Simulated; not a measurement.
# Ge2YbRh2, a composed functional: a self-consistent calculation at fixed positions

Program: an electronic-structure code (development build), plane waves with its own PAW datasets. The cell is disordered. It was generated, and needn't be a real material.

## Input

Lengths are in Å, energies in eV and positions fractional. Keys for the starting density, mixing and convergence are left out.

```yaml
crystal:
  lattice:
    - [4.827021, 0.80094, 0.363084]
    - [-0.248534, 4.36064, 0.525272]
    - [-0.79108, 0.580139, 4.472966]
  atoms:
    - { symbol: Ge, position: [0.148057, 0.921653, 0.138879] }
    - { symbol: Ge, position: [0.334294, 0.38736, 0.181842] }
    - { symbol: Yb, position: [0.618701, 0.972425, 0.85624] }
    - { symbol: Rh, position: [0.84396, 0.315848, 0.316287] }
    - { symbol: Rh, position: [0.083499, 0.624783, 0.664347] }
kpoints:
  mp_grid: { grid: [4, 4, 4], shift: [0.5, 0.0, 0.0] }
magnetization:
  spin_polarized: false
scf:
  occupations: { method: fermi_dirac, width: 0.1471 }
  lower_state_search: "off"
hamiltonian:
  pseudopotentials: { kind: paw }
  xc: { exchange: { slater: 0.54, rpbe: 0.46 }, correlation: pbe }
basis:
  ecutwfc: 420
```

## Result

- Free energy: -34726.2482 eV per cell, -6945.2496 eV per atom (its zero depends on the PAW datasets)
- Energy extrapolated to zero smearing: -34726.0376 eV per cell
- Valence electrons: 86
- k-points at the start of the run: 32
- Spin: not polarised

Electrons near each atom are the smooth valence density's integral over a sphere (radii in Å: Ge 1.40, Yb 1.40, Rh 1.40). The spheres may overlap, only waves up to 11 Å⁻¹ are summed, and the values aren't ionic charges.

| Atom | Electrons |
|---|---|
| Ge 1 | 13.34 |
| Ge 2 | 13.33 |
| Yb 3 | 22.08 |
| Rh 4 | 16.29 |
| Rh 5 | 16.18 |

Long-wave Fourier components of the smooth valence density, as its integral over the cell times exp(-iG·r), in electrons:

| h k l | d, Å | Re | Im |
|---|---|---|---|
| 1 0 0 | 4.844 | 6.29 | -1.32 |
| 0 0 1 | 4.404 | 11.9 | -4.63 |
| 0 1 0 | 4.216 | 5.63 | -1.47 |
| 0 1 1 | 3.548 | -2.39 | 13.4 |
| 1 0 -1 | 3.454 | -4.42 | 4.75 |
| 1 1 0 | 3.425 | -3.91 | 16.8 |
| 1 0 1 | 3.094 | -22.7 | -9.39 |
| 1 -1 0 | 2.981 | -20.1 | 5.75 |
| 1 1 1 | 2.902 | -22.5 | -18.0 |
| 1 -1 -1 | 2.824 | 17.9 | 19.5 |
| 0 1 -1 | 2.710 | 35.0 | -7.64 |
| 1 1 -1 | 2.542 | 11.8 | 25.4 |
| 2 0 0 | 2.422 | -4.43 | -14.3 |
| 2 1 0 | 2.239 | 22.1 | -16.0 |

This state isn't known to be the ground state.
